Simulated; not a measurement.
# CBrH2, a composed functional: a self-consistent calculation at fixed positions

Program: an electronic-structure code (development build), plane waves with its own PAW datasets. The system is an isolated atom, molecule or cluster in a periodic box.

## Input

Lengths are in Å, energies in eV and positions fractional. Keys for the starting density, mixing and convergence are left out.

```yaml
crystal:
  lattice:
    - [9.447687, 0.0, 0.0]
    - [0.0, 9.150031, 0.0]
    - [0.0, 0.0, 9.852152]
  atoms:
    - { symbol: C, position: [0.447600182, 0.532188798, 0.517595708], spin: 1.0 }
    - { symbol: Br, position: [0.598353549, 0.575533564, 0.385154251] }
    - { symbol: H, position: [0.401646451, 0.424466436, 0.494516975] }
    - { symbol: H, position: [0.487672144, 0.529341313, 0.614845749] }
kpoints:
  mp_grid: { grid: [1, 1, 1], shift: [0, 0, 0] }
magnetization:
  spin_polarized: true
scf:
  occupations: { method: fermi_dirac, width: 0.0431 }
hamiltonian:
  pseudopotentials: { kind: paw }
  xc: { preset: r2scan0, exx: 0.065 }
basis:
  ecutwfc: 500
```

## Result

- Free energy: -3074.4733 eV per cell, -768.6183 eV per atom (its zero depends on the PAW datasets)
- Valence electrons: 13
- k-points at the start of the run: 1
- Spin: collinear
- Total spin moment of the cell: about 1.0 μB

Electrons near each atom are the smooth valence density's integral over a sphere (radii in Å: C 1.06, Br 1.40, H 0.66). The spheres may overlap, only waves up to 11 Å⁻¹ are summed, and the values aren't ionic charges. The spin moments are the program's own, from other spheres that don't overlap.

| Atom | Electrons | Spin moment, μB |
|---|---|---|
| C 1 | 4.02 | 0.16 |
| Br 2 | 6.13 | 0.05 |
| H 3 | 0.86 | 0.00 |
| H 4 | 0.95 | 0.00 |

Long-wave Fourier components of the smooth valence density, as its integral over the cell times exp(-iG·r), in electrons:

| h k l | d, Å | Re | Im |
|---|---|---|---|
| 0 0 1 | 9.852 | -10.3 | -3.33 |
| 1 0 0 | 9.448 | -10.5 | 1.91 |
| 0 1 0 | 9.150 | -11.1 | 3.47 |
| 1 0 1 | 6.819 | 10.7 | 1.42 |
| 1 0 -1 | 6.819 | 5.95 | -3.22 |
| 0 1 1 | 6.705 | 10.4 | 0.05 |
| 0 1 -1 | 6.705 | 7.26 | -5.05 |
| 1 1 0 | 6.573 | 7.51 | -4.07 |
| 1 -1 0 | 6.573 | 10.5 | 1.36 |
| 1 1 1 | 5.468 | -9.28 | 1.71 |
| 1 1 -1 | 5.468 | -3.09 | 3.31 |
| 1 -1 1 | 5.468 | -9.07 | -4.11 |
| 1 -1 -1 | 5.468 | -7.46 | 1.27 |
| 0 0 2 | 4.926 | 4.77 | 3.53 |

This state isn't known to be the ground state.
